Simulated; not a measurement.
# Si2As2Ta2, r2SCAN: a self-consistent calculation at fixed positions

Program: an electronic-structure code (development build), plane waves with its own PAW datasets. The cell is strained, with displaced atoms. It was generated, and needn't be a real material.

## Input

Lengths are in Å, energies in eV and positions fractional. Keys for the starting density, mixing and convergence are left out.

```yaml
crystal:
  lattice:
    - [3.531856, 0.028063, 0.079051]
    - [0.028063, 3.553005, 5.3e-05]
    - [0.177508, 0.000118, 7.979718]
  atoms:
    - { symbol: Si, position: [0.022612, 0.015081, 0.987061] }
    - { symbol: Si, position: [0.468375, 0.494356, 0.998844] }
    - { symbol: As, position: [0.50817, 0.017121, 0.615124] }
    - { symbol: As, position: [0.967104, 0.48182, 0.389301] }
    - { symbol: Ta, position: [0.473729, 0.966096, 0.240807] }
    - { symbol: Ta, position: [0.008039, 0.497798, 0.756281] }
kpoints:
  mp_grid: { grid: [5, 5, 3], shift: [0.0, 0.5, 0.0] }
magnetization:
  spin_polarized: false
scf:
  occupations: { method: fermi_dirac }
  lower_state_search: "off"
hamiltonian:
  pseudopotentials: { kind: paw }
  xc: r2scan
basis:
  ecutwfc: 500
```

## Result

- Free energy: -30898.6220 eV per cell, -5149.7703 eV per atom (its zero depends on the PAW datasets)
- Energy extrapolated to zero smearing: -30898.5988 eV per cell
- Valence electrons: 64
- k-points at the start of the run: 38
- Spin: not polarised

Electrons near each atom are the smooth valence density's integral over a sphere (radii in Å: Si 1.40, As 1.40, Ta 1.40). The spheres may overlap, only waves up to 11 Å⁻¹ are summed, and the values aren't ionic charges.

| Atom | Electrons |
|---|---|
| Si 1 | 3.90 |
| Si 2 | 3.90 |
| As 3 | 14.20 |
| As 4 | 14.18 |
| Ta 5 | 11.21 |
| Ta 6 | 11.33 |

Long-wave Fourier components of the smooth valence density, as its integral over the cell times exp(-iG·r), in electrons:

| h k l | d, Å | Re | Im |
|---|---|---|---|
| 0 0 1 | 7.974 | -13.4 | 0.60 |
| 0 0 2 | 3.987 | -9.69 | -0.06 |
| 0 1 0 | 3.553 | -0.20 | -1.12 |
| 1 0 0 | 3.529 | -0.08 | 0.58 |
| 1 0 1 | 3.282 | 0.09 | -1.87 |
| 0 1 -1 | 3.246 | -1.34 | 2.06 |
| 0 1 1 | 3.244 | 1.91 | 1.32 |
| 1 0 -1 | 3.175 | -0.38 | -3.10 |
| 1 0 2 | 2.703 | -1.13 | 21.0 |
| 0 0 3 | 2.658 | 9.39 | -0.28 |
| 0 1 -2 | 2.653 | -0.58 | 17.7 |
| 0 1 2 | 2.652 | -0.12 | -20.7 |
| 1 0 -2 | 2.586 | 1.79 | -17.6 |
| 1 1 0 | 2.524 | -26.1 | -3.15 |

This state isn't known to be the ground state.
